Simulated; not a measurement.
# GeAg2S4Ba, PBE: a self-consistent calculation at fixed positions

Program: an electronic-structure code (development build), plane waves with its own PAW datasets. The cell is disordered. It was generated, and needn't be a real material.

## Input

Lengths are in Å, energies in eV and positions fractional. Keys for the starting density, mixing and convergence are left out.

```yaml
crystal:
  lattice:
    - [6.657541, -0.477099, -0.693808]
    - [-0.600186, 5.759787, 0.462497]
    - [-0.153677, 1.498245, 5.698161]
  atoms:
    - { symbol: Ge, position: [0.046665, 0.391591, 0.588224] }
    - { symbol: Ag, position: [0.934079, 0.942444, 0.346223] }
    - { symbol: Ag, position: [0.716669, 0.005416, 0.818155] }
    - { symbol: S, position: [0.444203, 0.288018, 0.048057] }
    - { symbol: S, position: [0.40102, 0.323835, 0.470649] }
    - { symbol: S, position: [0.508493, 0.890858, 0.40014] }
    - { symbol: S, position: [0.731449, 0.516378, 0.76725] }
    - { symbol: Ba, position: [0.195448, 0.767047, 0.946629] }
kpoints:
  mp_grid: { grid: [3, 4, 3], shift: [0.0, 0.0, 0.0] }
magnetization:
  spin_polarized: false
scf:
  occupations: { method: fermi_dirac }
  lower_state_search: "off"
hamiltonian:
  pseudopotentials: { kind: paw }
  xc: pbe
basis:
  ecutwfc: 420
```

## Result

- Free energy: -29032.4216 eV per cell, -3629.0527 eV per atom (its zero depends on the PAW datasets)
- Energy extrapolated to zero smearing: -29032.3380 eV per cell
- Valence electrons: 86
- k-points at the start of the run: 19
- Spin: not polarised

Electrons near each atom are the smooth valence density's integral over a sphere (radii in Å: Ge 1.40, Ag 1.40, S 1.32, Ba 1.40). The spheres may overlap, only waves up to 11 Å⁻¹ are summed, and the values aren't ionic charges.

| Atom | Electrons |
|---|---|
| Ge 1 | 12.48 |
| Ag 2 | 17.82 |
| Ag 3 | 17.84 |
| S 4 | 5.01 |
| S 5 | 5.01 |
| S 6 | 4.99 |
| S 7 | 5.03 |
| Ba 8 | 7.32 |

Long-wave Fourier components of the smooth valence density, as the integral over the cell of the density times exp(-iG·r), in electrons:

| h k l | d, Å | Re | Im |
|---|---|---|---|
| 1 0 0 | 6.572 | 12.4 | 13.7 |
| 0 0 1 | 5.537 | -9.98 | 9.74 |
| 0 1 0 | 5.424 | 19.1 | -0.90 |
| 0 1 1 | 4.678 | 10.5 | -1.72 |
| 1 -1 0 | 4.512 | 4.04 | 16.3 |
| 1 0 -1 | 4.437 | -4.09 | 6.26 |
| 1 -1 -1 | 4.231 | 4.49 | 11.2 |
| 1 0 1 | 4.058 | -23.2 | -2.48 |
| 1 1 0 | 3.917 | -1.15 | 23.3 |
| 1 1 1 | 3.496 | 8.57 | -6.88 |
| 0 1 -1 | 3.380 | -2.05 | 10.7 |
| 2 0 0 | 3.286 | 5.19 | 0.17 |
| 1 -1 1 | 3.049 | -17.7 | -22.4 |
| 2 -1 0 | 3.008 | -5.70 | 11.8 |

This state isn't known to be the ground state.
